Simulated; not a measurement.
# NiF3, PBE +U: a self-consistent calculation at fixed positions

Program: an electronic-structure code (development build), plane waves with its own PAW datasets. The cell is a known structure type with other elements put in, at an estimated volume. It was generated, and needn't be a real material.

## Input

Lengths are in Å, energies in eV and positions fractional. Keys for the starting density, mixing and convergence are left out.

```yaml
crystal:
  lattice:
    - [3.7810628, 0.0, 0.0]
    - [0.0, 3.7810628, 0.0]
    - [0.0, 0.0, 3.7810628]
  atoms:
    - { symbol: Ni, position: [0.0, 0.0, 0.0], spin: 3.0 }
    - { symbol: F, position: [0.5, 0.0, 0.0] }
    - { symbol: F, position: [0.0, 0.5, 0.0] }
    - { symbol: F, position: [0.0, 0.0, 0.5] }
kpoints:
  mp_grid: { grid: [5, 5, 5], shift: [0.0, 0.0, 0.0] }
magnetization:
  spin_polarized: true
scf:
  occupations: { method: fermi_dirac }
hamiltonian:
  pseudopotentials: { kind: paw }
  xc: pbe
  hubbard:
    projectors: all-electron-ortho-atomic
    sites: [{ species: Ni, l: d, u_eff: 1.62 }]
basis:
  ecutwfc: 420
```

## Result

- Free energy: -8261.8241 eV per cell, -2065.4560 eV per atom (its zero depends on the PAW datasets)
- Energy extrapolated to zero smearing: -8261.7876 eV per cell
- Valence electrons: 39
- k-points at the start of the run: 10
- Spin: collinear
- Total spin moment of the cell: about 1.3 μB

Electrons near each atom are the smooth valence density's integral over a sphere (radii in Å: Ni 1.38, F 0.96). The spheres may overlap, only waves up to 11 Å⁻¹ are summed, and the values aren't ionic charges. The spin moments are the program's own, from other spheres that don't overlap.

| Atom | Electrons | Spin moment, μB |
|---|---|---|
| Ni 1 | 18.26 | 1.20 |
| F 2 | 6.68 | 0.01 |
| F 3 | 6.68 | 0.01 |
| F 4 | 6.68 | 0.01 |

Eigenvalues of the Hubbard occupation matrices (spin up; spin down):

- Ni 1 3d: 0.81 0.81 1.00 1.00 1.00; 0.23 0.23 0.97 0.97 0.97

Long-wave Fourier components of the smooth valence density, as the integral over the cell of the density times exp(-iG·r), in electrons:

| h k l | d, Å | Re | Im |
|---|---|---|---|
| 0 0 1 | 3.781 | 20.4 | 0.00 |
| 0 1 0 | 3.781 | 20.4 | 0.00 |
| 1 0 0 | 3.781 | 20.4 | 0.00 |
| 0 1 1 | 2.674 | 7.42 | 0.00 |
| 0 1 -1 | 2.674 | 7.42 | 0.00 |
| 1 0 1 | 2.674 | 7.42 | 0.00 |
| 1 0 -1 | 2.674 | 7.42 | 0.00 |
| 1 1 0 | 2.674 | 7.42 | 0.00 |
| 1 -1 0 | 2.674 | 7.42 | 0.00 |
| 1 1 1 | 2.183 | -1.85 | 0.00 |
| 1 1 -1 | 2.183 | -1.85 | 0.00 |
| 1 -1 1 | 2.183 | -1.85 | 0.00 |
| 1 -1 -1 | 2.183 | -1.85 | 0.00 |
| 0 0 2 | 1.891 | 21.1 | 0.00 |

This state isn't known to be the ground state.
